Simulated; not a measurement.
# CuSb, PBE: a self-consistent calculation at fixed positions

Program: an electronic-structure code (development build), plane waves with its own PAW datasets. The cell is a known structure type with other elements put in, then strained and with its atoms displaced. It was generated, and needn't be a real material.

## Input

Lengths are in Å, energies in eV and positions fractional. Keys for the starting density, mixing and convergence are left out.

```yaml
crystal:
  lattice:
    - [3.491095, -0.005416, -0.012407]
    - [-0.005416, 3.535301, -0.016866]
    - [-0.012407, -0.016866, 3.47009]
  atoms:
    - { symbol: Cu, position: [0.951034, 0.941866, 0.038267] }
    - { symbol: Sb, position: [0.524809, 0.482869, 0.495722] }
kpoints:
  mp_grid: { grid: [5, 5, 5], shift: [0.0, 0.0, 0.0] }
magnetization:
  spin_polarized: false
scf:
  occupations: { method: fermi_dirac }
  lower_state_search: "off"
hamiltonian:
  pseudopotentials: { kind: paw }
  xc: pbe
basis:
  ecutwfc: 420
```

## Result

- Free energy: -13108.9570 eV per cell, -6554.4785 eV per atom (its zero depends on the PAW datasets)
- Energy extrapolated to zero smearing: -13108.9475 eV per cell
- Valence electrons: 34
- k-points at the start of the run: 63
- Spin: not polarised

Electrons near each atom are the smooth valence density's integral over a sphere (radii in Å: Cu 1.40, Sb 1.40). The spheres may overlap, only waves up to 11 Å⁻¹ are summed, and the values aren't ionic charges.

| Atom | Electrons |
|---|---|
| Cu 1 | 18.22 |
| Sb 2 | 12.99 |

Long-wave Fourier components of the smooth valence density, as its integral over the cell times exp(-iG·r), in electrons:

| h k l | d, Å | Re | Im |
|---|---|---|---|
| 0 1 0 | 3.535 | 4.56 | 4.49 |
| 1 0 0 | 3.491 | 4.94 | 6.25 |
| 0 0 1 | 3.470 | 5.11 | -3.96 |
| 0 1 -1 | 2.488 | 18.2 | 8.15 |
| 1 -1 0 | 2.488 | 20.4 | -2.68 |
| 1 1 0 | 2.480 | 17.7 | 7.90 |
| 1 0 -1 | 2.470 | 18.5 | 5.55 |
| 0 1 1 | 2.465 | 20.3 | 2.62 |
| 1 0 1 | 2.452 | 20.3 | -0.05 |
| 1 1 -1 | 2.029 | 1.08 | 9.55 |
| 1 -1 1 | 2.023 | 5.21 | -1.98 |
| 1 -1 -1 | 2.020 | 5.60 | 3.78 |
| 1 1 1 | 2.006 | 4.48 | 4.91 |
| 0 2 0 | 1.768 | 12.5 | 7.93 |

This state isn't known to be the ground state.
